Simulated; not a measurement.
# Ni2SrSb2, r2SCAN: a self-consistent calculation at fixed positions

Program: an electronic-structure code (development build), plane waves with its own PAW datasets. The cell is strained, with displaced atoms. It was generated, and needn't be a real material.

## Input

Lengths are in Å, energies in eV and positions fractional. Keys for the starting density, mixing and convergence are left out.

```yaml
crystal:
  lattice:
    - [-0.003372, 4.307436, 0.003269]
    - [4.322924, -0.003372, -0.000109]
    - [2.159907, 2.148083, -5.217651]
  atoms:
    - { symbol: Ni, position: [0.760807, 0.275761, 0.486787] }
    - { symbol: Ni, position: [0.238043, 0.746016, 0.523517] }
    - { symbol: Sr, position: [0.010102, 0.01107, 0.988986] }
    - { symbol: Sb, position: [0.364558, 0.3825, 0.249318] }
    - { symbol: Sb, position: [0.635463, 0.617514, 0.75955] }
kpoints:
  mp_grid: { grid: [5, 5, 4], shift: [0.0, 0.0, 0.5] }
magnetization:
  spin_polarized: false
scf:
  occupations: { method: fermi_dirac }
  lower_state_search: "off"
hamiltonian:
  pseudopotentials: { kind: paw }
  xc: r2scan
basis:
  ecutwfc: 500
```

## Result

- Free energy: -28245.9704 eV per cell, -5649.1941 eV per atom (its zero depends on the PAW datasets)
- Energy extrapolated to zero smearing: -28245.9282 eV per cell
- Valence electrons: 76
- k-points at the start of the run: 50
- Spin: not polarised

Electrons near each atom are the smooth valence density's integral over a sphere (radii in Å: Ni 1.38, Sr 1.40, Sb 1.40). The spheres may overlap, only waves up to 11 Å⁻¹ are summed, and the values aren't ionic charges.

| Atom | Electrons |
|---|---|
| Ni 1 | 17.77 |
| Ni 2 | 17.77 |
| Sr 3 | 8.14 |
| Sb 4 | 13.48 |
| Sb 5 | 13.50 |

Long-wave Fourier components of the smooth valence density, as the integral over the cell of the density times exp(-iG·r), in electrons:

| h k l | d, Å | Re | Im |
|---|---|---|---|
| 0 0 1 | 5.219 | -24.3 | 1.54 |
| 0 1 1 | 3.994 | -9.64 | 0.49 |
| 0 1 0 | 3.994 | -12.8 | -0.23 |
| 1 0 0 | 3.984 | -5.95 | -0.38 |
| 1 0 1 | 3.980 | -9.24 | 0.46 |
| 1 -1 0 | 3.054 | -4.92 | -1.97 |
| 1 1 1 | 3.049 | -4.77 | 1.88 |
| 0 1 2 | 2.711 | 18.8 | -0.83 |
| 0 1 -1 | 2.711 | 19.9 | -0.46 |
| 1 0 -1 | 2.709 | 11.0 | -0.38 |
| 1 0 2 | 2.705 | 9.75 | 0.00 |
| 1 -1 -1 | 2.637 | 27.9 | 2.38 |
| 1 -1 1 | 2.634 | 31.4 | 1.23 |
| 1 1 0 | 2.634 | 28.7 | -2.14 |

This state isn't known to be the ground state. Spin polarisation was switched off, and a magnetic state may lie much lower.
